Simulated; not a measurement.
# P2Ir2Ca, PBE with spin-orbit coupling: a self-consistent calculation at fixed positions

Program: an electronic-structure code (development build), plane waves with its own PAW datasets. The cell is a known structure type with other elements put in, at an estimated volume. It was generated, and needn't be a real material.

## Input

Lengths are in Å, energies in eV and positions fractional. Keys for the starting density, mixing and convergence are left out.

```yaml
crystal:
  lattice:
    - [0.0, 3.768005, 0.0]
    - [3.768005, 0.0, 0.0]
    - [1.884002, 1.884002, -6.002452]
  atoms:
    - { symbol: P, position: [0.3523, 0.3523, 0.2954] }
    - { symbol: P, position: [0.6477, 0.6477, 0.7046] }
    - { symbol: Ir, position: [0.75, 0.25, 0.5], spin: 1, spin_axis: [0.28688, 0.28688, -0.914] }
    - { symbol: Ir, position: [0.25, 0.75, 0.5], spin: 1, spin_axis: [0.28688, 0.28688, -0.914] }
    - { symbol: Ca, position: [0.0, 0.0, 0.0] }
kpoints:
  mp_grid: { grid: [5, 5, 3], shift: [0.5, 0.5, 0.5] }
magnetization:
  noncollinear: true
  spin_orbit: true
scf:
  occupations: { method: fermi_dirac, width: 0.141 }
hamiltonian:
  pseudopotentials: { kind: paw_fr }
  xc: pbe
basis:
  ecutwfc: 420
```

## Result

- Free energy: -27265.3842 eV per cell, -5453.0768 eV per atom (its zero depends on the PAW datasets)
- Energy extrapolated to zero smearing: -27265.3355 eV per cell
- Valence electrons: 54
- k-points at the start of the run: 24
- Spin: spinor wavefunctions, with every site's spin moment under 0.01 μB

Electrons near each atom are the smooth valence density's integral over a sphere (radii in Å: P 1.39, Ir 1.40, Ca 1.40). The spheres may overlap, only waves up to 11 Å⁻¹ are summed, and the values aren't ionic charges.

| Atom | Electrons |
|---|---|
| P 1 | 5.68 |
| P 2 | 5.68 |
| Ir 3 | 16.79 |
| Ir 4 | 16.79 |
| Ca 5 | 8.41 |

Long-wave Fourier components of the smooth valence density, as the integral over the cell of the density times exp(-iG·r), in electrons:

| h k l | d, Å | Re | Im |
|---|---|---|---|
| 0 0 1 | 6.003 | -23.3 | 0.00 |
| 0 1 0 | 3.595 | 3.39 | 0.00 |
| 1 0 0 | 3.595 | 3.39 | 0.00 |
| 0 1 1 | 3.595 | 3.39 | 0.00 |
| 1 0 1 | 3.595 | 3.39 | 0.00 |
| 0 0 2 | 3.001 | 22.4 | 0.00 |
| 0 1 -1 | 2.743 | 7.80 | 0.00 |
| 1 0 -1 | 2.743 | 7.80 | 0.00 |
| 0 1 2 | 2.743 | 7.80 | 0.00 |
| 1 0 2 | 2.743 | 7.80 | 0.00 |
| 1 -1 0 | 2.664 | -9.88 | 0.00 |
| 1 1 1 | 2.664 | -9.87 | 0.00 |
| 1 1 0 | 2.435 | 19.7 | 0.00 |
| 1 -1 1 | 2.435 | 19.7 | 0.00 |

This state isn't known to be the ground state.
